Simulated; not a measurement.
# N8Zn4Ge4, a composed functional: a self-consistent calculation at fixed positions

Program: an electronic-structure code (development build), plane waves with its own PAW datasets. The cell is strained, with displaced atoms. It was generated, and needn't be a real material.

## Input

Lengths are in Å, energies in eV and positions fractional. Keys for the starting density, mixing and convergence are left out.

```yaml
crystal:
  lattice:
    - [5.385925, -0.056664, 0.04062]
    - [-0.066918, 6.587561, 0.007637]
    - [0.038683, 0.006159, 5.241998]
  atoms:
    - { symbol: "N", position: [0.06248, 0.120446, 0.356203] }
    - { symbol: "N", position: [0.90095, 0.921382, 0.86991] }
    - { symbol: "N", position: [0.440561, 0.629012, 0.814255] }
    - { symbol: "N", position: [0.581824, 0.371559, 0.378388] }
    - { symbol: Zn, position: [0.078276, 0.667414, 0.021668] }
    - { symbol: Zn, position: [0.875022, 0.371279, 0.50571] }
    - { symbol: Zn, position: [0.404769, 0.137939, 0.492031] }
    - { symbol: Zn, position: [0.583362, 0.868068, 0.024025] }
    - { symbol: Ge, position: [0.11049, 0.133336, 0.979065] }
    - { symbol: Ge, position: [0.897905, 0.853861, 0.575183] }
    - { symbol: Ge, position: [0.422221, 0.619353, 0.524964] }
    - { symbol: Ge, position: [0.571844, 0.392744, 0.971697] }
    - { symbol: "N", position: [0.0688, 0.624028, 0.391137] }
    - { symbol: "N", position: [0.935964, 0.380632, 0.861704] }
    - { symbol: "N", position: [0.40722, 0.122106, 0.921373] }
    - { symbol: "N", position: [0.593322, 0.85125, 0.41121] }
kpoints:
  mp_grid: { grid: [4, 3, 4], shift: [0.0, 0.0, 0.0] }
magnetization:
  spin_polarized: false
scf:
  occupations: { method: fermi_dirac }
  lower_state_search: "off"
hamiltonian:
  pseudopotentials: { kind: paw }
  xc: { exchange: { slater: 0.38, rpw86: 0.62 }, correlation: pbe }
basis:
  ecutwfc: 420
```

## Result

- Free energy: -33310.8603 eV per cell, -2081.9288 eV per atom (its zero depends on the PAW datasets)
- Energy extrapolated to zero smearing: -33310.8552 eV per cell
- Valence electrons: 144
- k-points at the start of the run: 26
- Spin: not polarised

Electrons near each atom are the smooth valence density's integral over a sphere (radii in Å: N 1.02, Zn 1.40, Ge 1.40). The spheres may overlap, only waves up to 11 Å⁻¹ are summed, and the values aren't ionic charges.

| Atom | Electrons |
|---|---|
| N 1 | 4.80 |
| N 2 | 5.32 |
| N 3 | 5.36 |
| N 4 | 5.03 |
| Zn 5 | 11.58 |
| Zn 6 | 12.51 |
| Zn 7 | 11.82 |
| Zn 8 | 11.93 |
| Ge 9 | 14.41 |
| Ge 10 | 14.28 |
| Ge 11 | 14.81 |
| Ge 12 | 13.34 |
| N 13 | 4.84 |
| N 14 | 4.85 |
| N 15 | 5.15 |
| N 16 | 4.99 |

Long-wave Fourier components of the smooth valence density, as the integral over the cell of the density times exp(-iG·r), in electrons:

| h k l | d, Å | Re | Im |
|---|---|---|---|
| 0 1 0 | 6.587 | -0.98 | 2.24 |
| 1 0 0 | 5.385 | -3.11 | 2.28 |
| 0 0 1 | 5.242 | -0.88 | 8.76 |
| 1 -1 0 | 4.212 | 10.7 | -4.09 |
| 1 1 0 | 4.127 | 3.48 | -2.00 |
| 0 1 1 | 4.106 | 3.24 | -3.83 |
| 0 1 -1 | 4.096 | 7.58 | -3.04 |
| 1 0 1 | 3.784 | -0.60 | -3.34 |
| 1 0 -1 | 3.728 | 4.75 | -6.49 |
| 1 -1 1 | 3.299 | 1.15 | 4.71 |
| 0 2 0 | 3.293 | -6.54 | -0.04 |
| 1 -1 -1 | 3.267 | 4.55 | -10.8 |
| 1 1 1 | 3.263 | -2.37 | 3.78 |
| 1 1 -1 | 3.222 | -0.05 | -7.09 |

This state isn't known to be the ground state.
